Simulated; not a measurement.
# Rh3Se4, r2SCAN with spin-orbit coupling: a self-consistent calculation at fixed positions

Program: an electronic-structure code (development build), plane waves with its own PAW datasets. The cell is a known structure type with other elements put in, then strained and with its atoms displaced. It was generated, and needn't be a real material.

## Input

Lengths are in Å, energies in eV and positions fractional. Keys for the starting density, mixing and convergence are left out.

```yaml
crystal:
  lattice:
    - [0.006967, 3.615889, 0.005307]
    - [6.195432, 0.011994, -2.7e-05]
    - [-2.885213, 1.794473, -5.361827]
  atoms:
    - { symbol: Rh, position: [0.977898, 0.034065, 0.020785], spin: 1, spin_axis: [-0.45453, 0.28269, -0.84468] }
    - { symbol: Rh, position: [0.340206, 0.70414, 0.432247], spin: 1, spin_axis: [-0.45453, 0.28269, -0.84468] }
    - { symbol: Rh, position: [0.739689, 0.265868, 0.541853], spin: 1, spin_axis: [-0.45453, 0.28269, -0.84468] }
    - { symbol: Se, position: [0.366997, 0.97673, 0.293852] }
    - { symbol: Se, position: [0.61478, 0.017746, 0.748125] }
    - { symbol: Se, position: [0.866772, 0.448127, 0.218767] }
    - { symbol: Se, position: [0.074331, 0.55864, 0.809477] }
kpoints:
  mp_grid: { grid: [5, 4, 4], shift: [0.0, 0.0, 0.0] }
magnetization:
  noncollinear: true
  spin_orbit: true
scf:
  occupations: { method: fermi_dirac }
hamiltonian:
  pseudopotentials: { kind: paw_fr }
  xc: r2scan
basis:
  ecutwfc: 500
```

## Result

- Free energy: -41126.0336 eV per cell, -5875.1477 eV per atom (its zero depends on the PAW datasets)
- Energy extrapolated to zero smearing: -41125.9740 eV per cell
- Valence electrons: 115
- k-points at the start of the run: 80
- Spin: spinor wavefunctions, with every site's spin moment under 0.01 μB

Electrons near each atom are the smooth valence density's integral over a sphere (radii in Å: Rh 1.40, Se 1.40). The spheres may overlap, only waves up to 11 Å⁻¹ are summed, and the values aren't ionic charges.

| Atom | Electrons |
|---|---|
| Rh 1 | 16.64 |
| Rh 2 | 16.74 |
| Rh 3 | 16.48 |
| Se 4 | 15.49 |
| Se 5 | 15.35 |
| Se 6 | 15.61 |
| Se 7 | 15.07 |

Long-wave Fourier components of the smooth valence density, as its integral over the cell times exp(-iG·r), in electrons:

| h k l | d, Å | Re | Im |
|---|---|---|---|
| 0 1 0 | 5.455 | 10.0 | -2.61 |
| 0 0 1 | 5.364 | -8.98 | -4.24 |
| 0 1 -1 | 5.274 | 4.37 | -2.20 |
| 1 0 0 | 3.429 | 6.17 | 5.95 |
| 1 0 1 | 3.424 | 16.1 | 3.03 |
| 0 1 1 | 3.150 | 8.32 | -0.29 |
| 1 1 0 | 3.128 | 7.19 | -7.28 |
| 1 -1 1 | 3.117 | 8.84 | -3.72 |
| 0 2 -1 | 3.095 | 15.1 | -2.75 |
| 0 1 -2 | 3.046 | 23.0 | -2.48 |
| 0 2 0 | 2.727 | 26.3 | -7.60 |
| 1 1 1 | 2.722 | -42.9 | -1.23 |
| 1 -1 0 | 2.721 | -42.0 | 4.72 |
| 0 0 2 | 2.682 | -11.2 | 8.00 |

This state isn't known to be the ground state.
